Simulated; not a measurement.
# B8As8, a composed functional: a self-consistent calculation at fixed positions

Program: an electronic-structure code (development build), plane waves with its own PAW datasets. The cell is a slab in vacuum. It was generated, and needn't be a real material.

## Input

Lengths are in Å, energies in eV and positions fractional. Keys for the starting density, mixing and convergence are left out.

```yaml
crystal:
  lattice:
    - [3.369859, 0.0, 0.0]
    - [1.709335, 2.913246, 0.0]
    - [0.0, 0.0, 36.79733262]
  atoms:
    - { symbol: B, position: [0.110466, 0.116129, 0.23099501] }
    - { symbol: B, position: [0.451449, 0.481658, 0.29809563] }
    - { symbol: B, position: [0.842956, 0.762281, 0.37807322] }
    - { symbol: B, position: [0.087865, 0.162674, 0.44597991] }
    - { symbol: B, position: [0.373427, 0.473186, 0.51867553] }
    - { symbol: B, position: [0.700829, 0.831912, 0.59919628] }
    - { symbol: B, position: [0.03143, 0.120507, 0.67164998] }
    - { symbol: B, position: [0.3297, 0.479213, 0.74943668] }
    - { symbol: As, position: [0.485173, 0.455461, 0.24147203] }
    - { symbol: As, position: [0.73142, 0.77378, 0.31442143] }
    - { symbol: As, position: [0.049272, 0.108852, 0.38711521] }
    - { symbol: As, position: [0.422928, 0.450224, 0.46044071] }
    - { symbol: As, position: [0.787913, 0.706418, 0.54022843] }
    - { symbol: As, position: [0.117105, 0.104709, 0.61555494] }
    - { symbol: As, position: [0.411478, 0.416999, 0.69012103] }
    - { symbol: As, position: [0.702595, 0.867374, 0.769005] }
kpoints:
  mp_grid: { grid: [6, 6, 1], shift: [0.0, 0.5, 0.0] }
magnetization:
  spin_polarized: false
scf:
  occupations: { method: gaussian, width: 0.206 }
  lower_state_search: "off"
hamiltonian:
  pseudopotentials: { kind: paw }
  xc:
    exchange: { pbe: { weight: 1.0, kappa: 1.227, mu: 0.27 } }
    correlation: lyp
efield:
  axis: 3
  dipole_correction: true
  amplitude: 0.193
basis:
  ecutwfc: 420
```

## Result

- Free energy: -40349.9941 eV per cell, -2521.8746 eV per atom (its zero depends on the PAW datasets)
- Energy extrapolated to zero smearing: -40349.9341 eV per cell
- Valence electrons: 144
- k-points at the start of the run: 18
- Spin: not polarised

Electrons near each atom are the smooth valence density's integral over a sphere (radii in Å: B 1.15, As 1.40). The spheres may overlap, only waves up to 11 Å⁻¹ are summed, and the values aren't ionic charges.

| Atom | Electrons |
|---|---|
| B 1 | 3.10 |
| B 2 | 3.27 |
| B 3 | 3.46 |
| B 4 | 3.19 |
| B 5 | 3.06 |
| B 6 | 3.18 |
| B 7 | 3.14 |
| B 8 | 3.03 |
| As 9 | 14.78 |
| As 10 | 14.64 |
| As 11 | 14.90 |
| As 12 | 14.69 |
| As 13 | 14.54 |
| As 14 | 14.73 |
| As 15 | 14.55 |
| As 16 | 14.40 |

Long-wave Fourier components of the smooth valence density, as its integral over the cell times exp(-iG·r), in electrons:

| h k l | d, Å | Re | Im |
|---|---|---|---|
| 0 0 1 | 36.797 | -72.6 | -0.85 |
| 0 0 2 | 18.399 | -23.8 | 2.16 |
| 0 0 3 | 12.266 | 16.7 | -0.23 |
| 0 0 4 | 9.199 | 17.9 | -1.47 |
| 0 0 5 | 7.359 | 2.06 | -2.14 |
| 0 0 6 | 6.133 | -15.8 | 3.25 |
| 0 0 7 | 5.257 | -8.16 | 2.73 |
| 0 0 8 | 4.600 | 6.79 | -3.70 |
| 0 0 9 | 4.089 | 16.7 | -2.89 |
| 0 0 10 | 3.680 | -1.68 | 1.56 |
| 0 0 11 | 3.345 | -17.6 | 6.80 |
| 0 0 12 | 3.066 | -24.9 | -4.03 |
| 1 1 0 | 2.928 | 0.29 | 5.82 |
| 1 1 1 | 2.918 | -7.27 | -7.37 |

This state isn't known to be the ground state.
